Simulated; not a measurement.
# In3Ti3Tm3, PBE: a self-consistent calculation at fixed positions

Program: an electronic-structure code (development build), plane waves with its own PAW datasets. The cell is a known structure type with other elements put in, at an estimated volume. It was generated, and needn't be a real material.

## Input

Lengths are in Å, energies in eV and positions fractional. Keys for the starting density, mixing and convergence are left out.

```yaml
crystal:
  lattice:
    - [3.69961313, 6.40791331, 0.0]
    - [-3.69961313, 6.40791331, 0.0]
    - [0.0, 0.0, 3.91692986]
  atoms:
    - { symbol: In, position: [0.74758, 0.25242, 0.0], spin: 0.0 }
    - { symbol: In, position: [0.25242, 0.0, 0.0], spin: 0.0 }
    - { symbol: In, position: [0.0, 0.74758, 0.0], spin: 0.0 }
    - { symbol: Ti, position: [0.0, 0.0, 0.5], spin: 1.0 }
    - { symbol: Ti, position: [0.3333, 0.3334, 0.0], spin: 1.0 }
    - { symbol: Ti, position: [0.6667, 0.6666, 0.0], spin: 1.0 }
    - { symbol: Tm, position: [0.40915, 0.59085, 0.5], spin: 2.0 }
    - { symbol: Tm, position: [0.59085, 0.0, 0.5], spin: 2.0 }
    - { symbol: Tm, position: [0.0, 0.40915, 0.5], spin: 2.0 }
kpoints:
  mp_grid: { grid: [3, 3, 5], shift: [0.0, 0.0, 0.0] }
magnetization:
  spin_polarized: true
scf:
  occupations: { method: cold, width: 0.1853 }
hamiltonian:
  pseudopotentials: { kind: paw }
  xc: pbe
basis:
  ecutwfc: 420
```

## Result

- Free energy: -63025.2411 eV per cell, -7002.8046 eV per atom (its zero depends on the PAW datasets)
- Energy extrapolated to zero smearing: -63025.2390 eV per cell
- Valence electrons: 144
- k-points at the start of the run: 23 (the crystal's symmetry wasn't imposed)
- Spin: collinear
- Total spin moment of the cell: about 1.7 μB

Electrons near each atom are the smooth valence density's integral over a sphere (radii in Å: In 1.40, Ti 1.40, Tm 1.40). The spheres may overlap, only waves up to 11 Å⁻¹ are summed, and the values aren't ionic charges. The spin moments are the program's own, from other spheres that don't overlap.

| Atom | Electrons | Spin moment, μB |
|---|---|---|
| In 1 | 11.81 | 0.00 |
| In 2 | 11.81 | 0.00 |
| In 3 | 11.81 | 0.00 |
| Ti 4 | 11.12 | -0.05 |
| Ti 5 | 10.91 | -0.69 |
| Ti 6 | 10.91 | -0.69 |
| Tm 7 | 21.01 | 1.27 |
| Tm 8 | 21.01 | 1.27 |
| Tm 9 | 21.01 | 1.27 |

Long-wave Fourier components of the smooth valence density, as its integral over the cell times exp(-iG·r), in electrons:

| h k l | d, Å | Re | Im |
|---|---|---|---|
| 0 1 0 | 6.408 | -3.22 | 0.00 |
| 1 0 0 | 6.408 | -3.21 | 0.00 |
| 1 1 0 | 6.408 | -3.21 | 0.00 |
| 0 0 1 | 3.917 | -17.5 | 0.00 |
| 1 -1 0 | 3.700 | -6.01 | 16.7 |
| 1 2 0 | 3.700 | -6.01 | 16.7 |
| 2 1 0 | 3.700 | -6.01 | -16.7 |
| 0 1 1 | 3.342 | 3.63 | 0.00 |
| 0 1 -1 | 3.342 | 3.63 | 0.00 |
| 1 0 1 | 3.342 | 3.64 | 0.00 |
| 1 0 -1 | 3.342 | 3.64 | 0.00 |
| 1 1 1 | 3.342 | 3.64 | 0.00 |
| 1 1 -1 | 3.342 | 3.64 | 0.00 |
| 0 2 0 | 3.204 | 21.9 | 0.00 |

This state isn't known to be the ground state. An open f shell has many self-consistent states, and a run often ends in a higher one.
